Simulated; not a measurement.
# SnSrHf2S4, PBE: a self-consistent calculation at fixed positions

Program: an electronic-structure code (development build), plane waves with its own PAW datasets. The cell is a known structure type with other elements put in, then strained and with its atoms displaced. It was generated, and needn't be a real material.

## Input

Lengths are in Å, energies in eV and positions fractional. Keys for the starting density, mixing and convergence are left out.

```yaml
crystal:
  lattice:
    - [-3.602772, 3.481853, 4.26241]
    - [3.606238, -3.419259, 4.212684]
    - [3.650143, 3.466631, -4.209769]
  atoms:
    - { symbol: Sn, position: [0.986546, 0.994725, 0.994989] }
    - { symbol: Sr, position: [0.494358, 0.505445, 0.006684] }
    - { symbol: Hf, position: [0.249695, 0.743833, 0.498454] }
    - { symbol: Hf, position: [0.76572, 0.25632, 0.504884] }
    - { symbol: S, position: [0.02506, 0.033238, 0.404294] }
    - { symbol: S, position: [0.979947, 0.384058, 0.012942] }
    - { symbol: S, position: [0.624668, 0.623738, 0.592374] }
    - { symbol: S, position: [0.371316, 0.966824, 0.990558] }
kpoints:
  mp_grid: { grid: [4, 3, 4], shift: [0.5, 0.5, 0.5] }
magnetization:
  spin_polarized: false
scf:
  occupations: { method: fermi_dirac }
  lower_state_search: "off"
hamiltonian:
  pseudopotentials: { kind: paw }
  xc: pbe
basis:
  ecutwfc: 420
```

## Result

- Free energy: -44624.8803 eV per cell, -5578.1100 eV per atom (its zero depends on the PAW datasets)
- Energy extrapolated to zero smearing: -44624.7867 eV per cell
- Valence electrons: 100
- k-points at the start of the run: 24
- Spin: not polarised

Electrons near each atom are the smooth valence density's integral over a sphere (radii in Å: Sn 1.40, Sr 1.40, Hf 1.40, S 1.32). The spheres may overlap, only waves up to 11 Å⁻¹ are summed, and the values aren't ionic charges.

| Atom | Electrons |
|---|---|
| Sn 1 | 12.33 |
| Sr 2 | 7.94 |
| Hf 3 | 23.78 |
| Hf 4 | 23.75 |
| S 5 | 5.41 |
| S 6 | 5.40 |
| S 7 | 5.41 |
| S 8 | 5.35 |

Long-wave Fourier components of the smooth valence density, as its integral over the cell times exp(-iG·r), in electrons:

| h k l | d, Å | Re | Im |
|---|---|---|---|
| 0 1 0 | 5.513 | 4.62 | 0.81 |
| 1 0 -1 | 5.510 | 5.04 | 0.12 |
| 1 0 0 | 5.412 | 9.00 | 0.34 |
| 0 1 -1 | 5.334 | 7.67 | -0.26 |
| 0 0 1 | 5.052 | -24.3 | 0.34 |
| 1 -1 0 | 4.985 | -24.2 | 3.39 |
| 1 1 -1 | 4.237 | -33.7 | 2.87 |
| 1 -1 -1 | 3.628 | 41.7 | -0.79 |
| 1 -1 1 | 3.474 | 41.6 | -1.46 |
| 1 1 0 | 3.265 | 49.1 | -9.71 |
| 2 0 -1 | 3.245 | 48.9 | 7.48 |
| 1 1 -2 | 3.228 | 48.9 | -9.10 |
| 0 2 -1 | 3.212 | 49.1 | 9.49 |
| 0 1 1 | 3.029 | 4.21 | -3.67 |

This state isn't known to be the ground state.
